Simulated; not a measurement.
# B2La2P4K4, r2SCAN: a self-consistent calculation at fixed positions

Program: an electronic-structure code (development build), plane waves with its own PAW datasets. The cell is a known structure type with other elements put in, at an estimated volume. It was generated, and needn't be a real material.

## Input

Lengths are in Å, energies in eV and positions fractional. Keys for the starting density, mixing and convergence are left out.

```yaml
crystal:
  lattice:
    - [0.0, 5.123349, 0.0]
    - [6.431656, -2.561674, 0.0]
    - [-0.065303, 2.561674, -10.620573]
  atoms:
    - { symbol: B, position: [0.5, 0.0, 0.0] }
    - { symbol: La, position: [0.29713, 0.46063, 0.86637] }
    - { symbol: La, position: [0.70287, 0.53937, 0.13363] }
    - { symbol: P, position: [0.46684, 0.30779, 0.37411] }
    - { symbol: P, position: [0.53316, 0.69221, 0.62589] }
    - { symbol: K, position: [0.01732, 0.8547, 0.82006] }
    - { symbol: K, position: [0.98268, 0.1453, 0.17994] }
    - { symbol: B, position: [0.5, 0.5, 0.5] }
    - { symbol: P, position: [0.33593, 0.76023, 0.08837] }
    - { symbol: P, position: [0.66407, 0.23977, 0.91163] }
    - { symbol: K, position: [0.17723, 0.7629, 0.40844] }
    - { symbol: K, position: [0.82277, 0.2371, 0.59156] }
kpoints:
  mp_grid: { grid: [4, 3, 2], shift: [0.0, 0.5, 0.5] }
magnetization:
  spin_polarized: false
scf:
  occupations: { method: cold, width: 0.0588 }
  lower_state_search: "off"
hamiltonian:
  pseudopotentials: { kind: paw }
  xc: r2scan
basis:
  ecutwfc: 500
```

## Result

- Free energy: -22054.2412 eV per cell, -1837.8534 eV per atom (its zero depends on the PAW datasets)
- Energy extrapolated to zero smearing: -22054.2389 eV per cell
- Valence electrons: 84
- k-points at the start of the run: 12
- Spin: not polarised

Electrons near each atom are the smooth valence density's integral over a sphere (radii in Å: B 1.15, La 1.40, P 1.39, K 1.40). The spheres may overlap, only waves up to 11 Å⁻¹ are summed, and the values aren't ionic charges.

| Atom | Electrons |
|---|---|
| B 1 | 2.98 |
| La 2 | 8.25 |
| La 3 | 8.25 |
| P 4 | 4.67 |
| P 5 | 4.67 |
| K 6 | 7.85 |
| K 7 | 7.85 |
| B 8 | 2.95 |
| P 9 | 4.79 |
| P 10 | 4.79 |
| K 11 | 7.83 |
| K 12 | 7.83 |

Long-wave Fourier components of the smooth valence density, as its integral over the cell times exp(-iG·r), in electrons:

| h k l | d, Å | Re | Im |
|---|---|---|---|
| 0 0 1 | 10.621 | 7.76 | 0.00 |
| 0 1 0 | 6.431 | -8.43 | 0.00 |
| 0 1 -1 | 5.516 | 0.60 | 0.00 |
| 0 1 1 | 5.487 | -1.03 | 0.00 |
| 0 0 2 | 5.310 | 3.22 | 0.00 |
| 1 0 0 | 4.647 | 0.67 | 0.00 |
| 1 -1 1 | 4.647 | 0.67 | 0.00 |
| 0 1 -2 | 4.107 | 1.88 | 0.00 |
| 0 1 2 | 4.083 | -8.11 | 0.00 |
| 1 0 -1 | 3.954 | -0.10 | 0.00 |
| 1 -1 2 | 3.954 | -0.10 | 0.00 |
| 1 0 2 | 3.946 | 8.77 | 0.00 |
| 1 -1 -1 | 3.946 | 8.78 | 0.00 |
| 0 0 3 | 3.540 | -14.5 | 0.00 |

This state isn't known to be the ground state.
